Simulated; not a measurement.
# Dy2Rh4, PBE: a self-consistent calculation at fixed positions

Program: an electronic-structure code (development build), plane waves with its own PAW datasets. The cell matches entry 1524819 of the Crystallography Open Database, at 0.992 times its volume per atom.

## Input

Lengths are in Å, energies in eV and positions fractional. Keys for the starting density, mixing and convergence are left out.

```yaml
crystal:
  lattice:
    - [0.0, 3.71339371, 3.71339371]
    - [3.71339371, 0.0, 3.71339371]
    - [3.71339371, 3.71339371, 0.0]
  atoms:
    - { symbol: Dy, position: [0.0, 0.0, 0.0] }
    - { symbol: Dy, position: [0.25, 0.25, 0.25] }
    - { symbol: Rh, position: [0.625, 0.625, 0.625] }
    - { symbol: Rh, position: [0.125, 0.625, 0.625] }
    - { symbol: Rh, position: [0.625, 0.625, 0.125] }
    - { symbol: Rh, position: [0.625, 0.125, 0.625] }
kpoints:
  mp_grid: { grid: [4, 4, 4], shift: [0.0, 0.0, 0.0] }
magnetization:
  spin_polarized: true
scf:
  occupations: { method: fermi_dirac }
hamiltonian:
  pseudopotentials: { kind: paw }
  xc: pbe
basis:
  ecutwfc: 420
```

## Result

- Free energy: -46826.2141 eV per cell, -7804.3690 eV per atom (its zero depends on the PAW datasets)
- Energy extrapolated to zero smearing: -46825.9988 eV per cell
- Valence electrons: 108
- k-points at the start of the run: 36 (the crystal's symmetry wasn't imposed)
- Spin: collinear
- Total spin moment of the cell: about 9.8 μB

Electrons near each atom are the smooth valence density's integral over a sphere (radii in Å: Dy 1.40, Rh 1.40). The spheres may overlap, only waves up to 11 Å⁻¹ are summed, and the values aren't ionic charges. The spin moments are the program's own, from other spheres that don't overlap.

| Atom | Electrons | Spin moment, μB |
|---|---|---|
| Dy 1 | 17.94 | 4.77 |
| Dy 2 | 17.94 | 4.77 |
| Rh 3 | 16.48 | 0.03 |
| Rh 4 | 16.48 | 0.03 |
| Rh 5 | 16.47 | 0.03 |
| Rh 6 | 16.48 | 0.03 |

Long-wave Fourier components of the smooth valence density, as its integral over the cell times exp(-iG·r), in electrons:

| h k l | d, Å | Re | Im |
|---|---|---|---|
| 0 0 1 | 4.288 | -3.53 | 3.53 |
| 0 1 0 | 4.288 | -3.53 | 3.53 |
| 1 0 0 | 4.288 | -3.53 | 3.53 |
| 1 1 1 | 4.288 | -3.53 | -3.53 |
| 1 2 1 | 2.626 | 22.5 | 0.00 |
| 2 1 1 | 2.626 | 22.5 | 0.00 |
| 0 1 -1 | 2.626 | 22.5 | 0.00 |
| 1 0 -1 | 2.626 | 22.5 | 0.00 |
| 1 1 2 | 2.626 | 22.5 | 0.00 |
| 1 -1 0 | 2.626 | 22.5 | 0.00 |
| 0 1 2 | 2.239 | 20.9 | 20.9 |
| 0 2 1 | 2.239 | 20.8 | 20.8 |
| 1 0 2 | 2.239 | 20.9 | 20.9 |
| 1 1 -1 | 2.239 | 20.9 | -20.9 |

This state isn't known to be the ground state. An open f shell has many self-consistent states, and a run often ends in a higher one.
